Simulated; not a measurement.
# Rh12P8Mg2, r2SCAN: a self-consistent calculation at fixed positions

Program: an electronic-structure code (development build), plane waves with its own PAW datasets. The cell is disordered. It was generated, and needn't be a real material.

## Input

Lengths are in Å, energies in eV and positions fractional. Keys for the starting density, mixing and convergence are left out.

```yaml
crystal:
  lattice:
    - [6.896793, -0.551106, 0.054161]
    - [-1.007282, 7.276905, -0.416398]
    - [-0.234114, -0.797083, 6.261642]
  atoms:
    - { symbol: Rh, position: [0.170707, 0.534188, 0.768097] }
    - { symbol: Rh, position: [0.80744, 0.525386, 0.754322] }
    - { symbol: Rh, position: [0.450526, 0.369236, 0.762738] }
    - { symbol: Rh, position: [0.870519, 0.951503, 0.666101] }
    - { symbol: Rh, position: [0.94244, 0.490186, 0.387724] }
    - { symbol: Rh, position: [0.318488, 0.077755, 0.07269] }
    - { symbol: Rh, position: [0.681348, 0.826605, 0.296082] }
    - { symbol: Rh, position: [0.210246, 0.871731, 0.684327] }
    - { symbol: Rh, position: [0.427563, 0.518022, 0.15715] }
    - { symbol: Rh, position: [0.98151, 0.83438, 0.997896] }
    - { symbol: Rh, position: [0.702627, 0.348303, 0.061038] }
    - { symbol: Rh, position: [0.560888, 0.062799, 0.767482] }
    - { symbol: P, position: [0.00059, 0.102017, 0.380464] }
    - { symbol: P, position: [0.347462, 0.84609, 0.340949] }
    - { symbol: Mg, position: [0.992953, 0.186434, 0.032049] }
    - { symbol: Mg, position: [0.687854, 0.18097, 0.387025] }
    - { symbol: P, position: [0.219868, 0.358186, 0.385544] }
    - { symbol: P, position: [0.620793, 0.736308, 0.918443] }
    - { symbol: P, position: [0.349726, 0.136538, 0.454513] }
    - { symbol: P, position: [0.013344, 0.811946, 0.362547] }
    - { symbol: P, position: [0.415055, 0.624649, 0.530871] }
    - { symbol: P, position: [0.137795, 0.624661, 0.135977] }
kpoints:
  mp_grid: { grid: [3, 3, 3], shift: [0.0, 0.0, 0.0] }
magnetization:
  spin_polarized: false
scf:
  occupations: { method: fermi_dirac, width: 0.0189 }
  lower_state_search: "off"
hamiltonian:
  pseudopotentials: { kind: paw }
  xc: r2scan
basis:
  ecutwfc: 500
```

## Result

- Free energy: -86903.3830 eV per cell, -3950.1538 eV per atom (its zero depends on the PAW datasets)
- Energy extrapolated to zero smearing: -86903.3743 eV per cell
- Valence electrons: 264
- k-points at the start of the run: 14
- Spin: not polarised

Electrons near each atom are the smooth valence density's integral over a sphere (radii in Å: Rh 1.40, P 1.39, Mg 1.40). The spheres may overlap, only waves up to 11 Å⁻¹ are summed, and the values aren't ionic charges.

| Atom | Electrons |
|---|---|
| Rh 1 | 16.64 |
| Rh 2 | 16.55 |
| Rh 3 | 16.64 |
| Rh 4 | 16.66 |
| Rh 5 | 16.74 |
| Rh 6 | 16.44 |
| Rh 7 | 16.71 |
| Rh 8 | 16.69 |
| Rh 9 | 16.77 |
| Rh 10 | 16.80 |
| Rh 11 | 16.50 |
| Rh 12 | 16.43 |
| P 13 | 5.38 |
| P 14 | 5.63 |
| Mg 15 | 9.38 |
| Mg 16 | 9.52 |
| P 17 | 5.65 |
| P 18 | 4.76 |
| P 19 | 5.54 |
| P 20 | 5.95 |
| P 21 | 5.14 |
| P 22 | 5.63 |

Long-wave Fourier components of the smooth valence density, as the integral over the cell of the density times exp(-iG·r), in electrons:

| h k l | d, Å | Re | Im |
|---|---|---|---|
| 0 1 0 | 7.062 | -3.73 | 3.79 |
| 1 0 0 | 6.744 | 2.71 | 9.01 |
| 0 0 1 | 6.207 | 16.5 | 17.6 |
| 1 -1 0 | 5.531 | -3.38 | -26.0 |
| 0 1 -1 | 5.157 | -0.29 | -14.3 |
| 1 0 -1 | 4.709 | -16.1 | -8.59 |
| 1 0 1 | 4.438 | 1.46 | -2.77 |
| 1 1 0 | 4.412 | 7.33 | 25.9 |
| 1 -1 1 | 4.341 | 34.2 | -28.0 |
| 0 1 1 | 4.287 | -6.09 | -7.70 |
| 1 -1 -1 | 3.946 | -2.81 | -10.1 |
| 1 1 -1 | 3.890 | 40.0 | -9.40 |
| 0 2 0 | 3.531 | 38.0 | 19.3 |
| 1 -2 0 | 3.461 | 16.6 | -19.0 |

This state isn't known to be the ground state.
